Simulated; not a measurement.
# KZn4P3, PBE: a self-consistent calculation at fixed positions

Program: an electronic-structure code (development build), plane waves with its own PAW datasets. The cell matches entry 4326070 of the Crystallography Open Database, at 1.030 times its volume per atom.

## Input

Lengths are in Å, energies in eV and positions fractional. Keys for the starting density, mixing and convergence are left out.

```yaml
crystal:
  lattice:
    - [4.085344, 0.0, 0.0]
    - [-2.042672, 3.538013, 0.0]
    - [0.0, -2.358672, 11.507181]
  atoms:
    - { symbol: K, position: [0.5, 0.0, 0.5] }
    - { symbol: Zn, position: [0.30324, 0.60648, 0.90972] }
    - { symbol: Zn, position: [0.69676, 0.39352, 0.09028] }
    - { symbol: Zn, position: [0.08656, 0.17312, 0.25968] }
    - { symbol: Zn, position: [0.91344, 0.82688, 0.74032] }
    - { symbol: P, position: [0.23407, 0.46814, 0.70221] }
    - { symbol: P, position: [0.76593, 0.53186, 0.29779] }
    - { symbol: P, position: [0.0, 0.0, 0.0] }
kpoints:
  mp_grid: { grid: [5, 5, 2], shift: [0.0, 0.5, 0.5] }
magnetization:
  spin_polarized: false
scf:
  occupations: { method: fermi_dirac }
  lower_state_search: "off"
hamiltonian:
  pseudopotentials: { kind: paw }
  xc: pbe
basis:
  ecutwfc: 420
```

## Result

- Free energy: -17083.5423 eV per cell, -2135.4428 eV per atom (its zero depends on the PAW datasets)
- Energy extrapolated to zero smearing: -17083.5404 eV per cell
- Valence electrons: 72
- k-points at the start of the run: 15
- Spin: not polarised

Electrons near each atom are the smooth valence density's integral over a sphere (radii in Å: K 1.40, Zn 1.40, P 1.39). The spheres may overlap, only waves up to 11 Å⁻¹ are summed, and the values aren't ionic charges.

| Atom | Electrons |
|---|---|
| K 1 | 7.91 |
| Zn 2 | 11.22 |
| Zn 3 | 11.22 |
| Zn 4 | 11.32 |
| Zn 5 | 11.32 |
| P 6 | 4.58 |
| P 7 | 4.58 |
| P 8 | 4.53 |

Long-wave Fourier components of the smooth valence density, as its integral over the cell times exp(-iG·r), in electrons:

| h k l | d, Å | Re | Im |
|---|---|---|---|
| 0 0 1 | 11.507 | 11.6 | 0.00 |
| 0 0 2 | 5.754 | -7.50 | 0.00 |
| 0 0 3 | 3.836 | 2.09 | 0.00 |
| 1 0 0 | 3.520 | 6.77 | 0.00 |
| 1 -1 0 | 3.520 | 6.77 | 0.00 |
| 0 1 -1 | 3.520 | 6.76 | 0.00 |
| 1 0 -1 | 3.466 | -2.42 | 0.00 |
| 1 -1 1 | 3.466 | -2.42 | 0.00 |
| 0 1 0 | 3.466 | -2.42 | 0.00 |
| 1 0 1 | 3.274 | 5.66 | 0.00 |
| 1 -1 -1 | 3.274 | 5.66 | 0.00 |
| 0 1 -2 | 3.274 | 5.65 | 0.00 |
| 1 0 -2 | 3.149 | -34.2 | 0.00 |
| 1 -1 2 | 3.149 | -34.2 | 0.00 |

This state isn't known to be the ground state.
